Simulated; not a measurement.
# Se2Au2Eu2, r2SCAN: a self-consistent calculation at fixed positions

Program: an electronic-structure code (development build), plane waves with its own PAW datasets. The cell is a known structure type with other elements put in, at an estimated volume. It was generated, and needn't be a real material.

## Input

Lengths are in Å, energies in eV and positions fractional. Keys for the starting density, mixing and convergence are left out.

```yaml
crystal:
  lattice:
    - [2.345792, 4.063029, 0.0]
    - [-2.345792, 4.063029, 0.0]
    - [0.0, 0.0, 8.527048]
  atoms:
    - { symbol: Se, position: [0.3333, 0.3334, 0.25] }
    - { symbol: Se, position: [0.6666, 0.6667, 0.75] }
    - { symbol: Au, position: [0.3333, 0.3334, 0.75] }
    - { symbol: Au, position: [0.6666, 0.6667, 0.25] }
    - { symbol: Eu, position: [0.0, 0.0, 0.0] }
    - { symbol: Eu, position: [0.0, 0.0, 0.5] }
kpoints:
  mp_grid: { grid: [5, 5, 2], shift: [0.0, 0.0, 0.0] }
magnetization:
  spin_polarized: false
scf:
  occupations: { method: fermi_dirac, width: 0.0133 }
  lower_state_search: standard
hamiltonian:
  pseudopotentials: { kind: paw }
  xc: r2scan
basis:
  ecutwfc: 500
```

## Result

- Free energy: -54833.7472 eV per cell, -9138.9579 eV per atom (its zero depends on the PAW datasets)
- Energy extrapolated to zero smearing: -54833.7424 eV per cell
- Valence electrons: 104
- k-points at the start of the run: 18
- Spin: not polarised

Electrons near each atom are the smooth valence density's integral over a sphere (radii in Å: Se 1.40, Au 1.40, Eu 1.40). The spheres may overlap, only waves up to 11 Å⁻¹ are summed, and the values aren't ionic charges.

| Atom | Electrons |
|---|---|
| Se 1 | 14.99 |
| Se 2 | 14.99 |
| Au 3 | 17.87 |
| Au 4 | 17.87 |
| Eu 5 | 14.60 |
| Eu 6 | 14.60 |

Long-wave Fourier components of the smooth valence density, as its integral over the cell times exp(-iG·r), in electrons:

| h k l | d, Å | Re | Im |
|---|---|---|---|
| 0 0 2 | 4.263 | -31.2 | 0.00 |
| 0 1 0 | 4.063 | -3.35 | 0.01 |
| 1 0 0 | 4.063 | -3.35 | -0.01 |
| 1 1 0 | 4.063 | -3.34 | 0.00 |
| 0 1 1 | 3.668 | 2.54 | 0.00 |
| 0 1 -1 | 3.668 | -2.54 | 0.00 |
| 1 0 1 | 3.668 | 2.54 | 0.00 |
| 1 0 -1 | 3.668 | -2.54 | 0.00 |
| 1 1 1 | 3.668 | -2.53 | 0.00 |
| 1 1 -1 | 3.668 | 2.53 | 0.00 |
| 0 1 2 | 2.941 | 41.2 | -0.01 |
| 0 1 -2 | 2.941 | 41.2 | -0.01 |
| 1 0 2 | 2.941 | 41.2 | 0.01 |
| 1 0 -2 | 2.941 | 41.2 | 0.01 |

This state isn't known to be the ground state.
